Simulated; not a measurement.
# VF6Cs2Tl, r2SCAN +U: a self-consistent calculation at fixed positions

Program: an electronic-structure code (development build), plane waves with its own PAW datasets. The cell is strained, with displaced atoms. It was generated, and needn't be a real material.

## Input

Lengths are in Å, energies in eV and positions fractional. Keys for the starting density, mixing and convergence are left out.

```yaml
crystal:
  lattice:
    - [0.009519, 4.596329, 4.591969]
    - [4.607602, 0.002254, 4.599234]
    - [4.529175, 4.525167, 0.08068]
  atoms:
    - { symbol: V, position: [0.004698, 0.00929, 0.970236] }
    - { symbol: F, position: [0.78693, 0.21705, 0.203269] }
    - { symbol: F, position: [0.199905, 0.787722, 0.194371] }
    - { symbol: F, position: [0.231942, 0.826361, 0.765968] }
    - { symbol: F, position: [0.769888, 0.209914, 0.801588] }
    - { symbol: F, position: [0.231268, 0.228797, 0.741471] }
    - { symbol: F, position: [0.808557, 0.773463, 0.229316] }
    - { symbol: Cs, position: [0.228193, 0.237775, 0.258562] }
    - { symbol: Cs, position: [0.793143, 0.743065, 0.747329] }
    - { symbol: Tl, position: [0.526057, 0.501571, 0.456879] }
kpoints:
  mp_grid: { grid: [4, 4, 4], shift: [0.0, 0.5, 0.5] }
magnetization:
  spin_polarized: false
scf:
  occupations: { method: fermi_dirac }
  lower_state_search: "off"
hamiltonian:
  pseudopotentials: { kind: paw }
  xc: r2scan
  hubbard:
    projectors: all-electron-ortho-atomic
    sites: [{ species: V, l: d, u_eff: 3.62 }]
basis:
  ecutwfc: 500
```

## Result

- Free energy: -30614.0326 eV per cell, -3061.4033 eV per atom (its zero depends on the PAW datasets)
- Energy extrapolated to zero smearing: -30614.0326 eV per cell
- Valence electrons: 86
- k-points at the start of the run: 32
- Spin: not polarised

Electrons near each atom are the smooth valence density's integral over a sphere (radii in Å: V 1.40, F 0.96, Cs 1.40, Tl 1.40). The spheres may overlap, only waves up to 11 Å⁻¹ are summed, and the values aren't ionic charges.

| Atom | Electrons |
|---|---|
| V 1 | 13.20 |
| F 2 | 6.75 |
| F 3 | 6.76 |
| F 4 | 6.80 |
| F 5 | 6.77 |
| F 6 | 6.74 |
| F 7 | 6.75 |
| Cs 8 | 6.69 |
| Cs 9 | 6.69 |
| Tl 10 | 11.19 |

Eigenvalues of the Hubbard occupation matrices (for one spin):

- V 1 3d: 0.09 0.10 0.18 0.21 0.99

Long-wave Fourier components of the smooth valence density, as its integral over the cell times exp(-iG·r), in electrons:

| h k l | d, Å | Re | Im |
|---|---|---|---|
| 1 1 1 | 5.300 | 11.4 | -0.11 |
| 0 1 0 | 5.296 | 10.1 | -1.08 |
| 1 0 0 | 5.285 | 11.3 | 0.90 |
| 0 0 1 | 5.176 | 7.63 | -0.43 |
| 0 1 1 | 4.563 | 23.2 | 5.07 |
| 1 0 1 | 4.559 | 23.6 | 2.39 |
| 1 1 0 | 4.554 | 22.3 | -2.04 |
| 1 2 1 | 3.255 | 15.5 | 5.14 |
| 1 -1 0 | 3.250 | 14.1 | -4.77 |
| 2 1 1 | 3.248 | 14.3 | -2.77 |
| 1 1 2 | 3.200 | 13.8 | 4.15 |
| 0 1 -1 | 3.196 | 12.3 | -5.05 |
| 1 0 -1 | 3.192 | 11.6 | -0.28 |
| 0 2 1 | 2.773 | -2.34 | 0.72 |

This state isn't known to be the ground state.
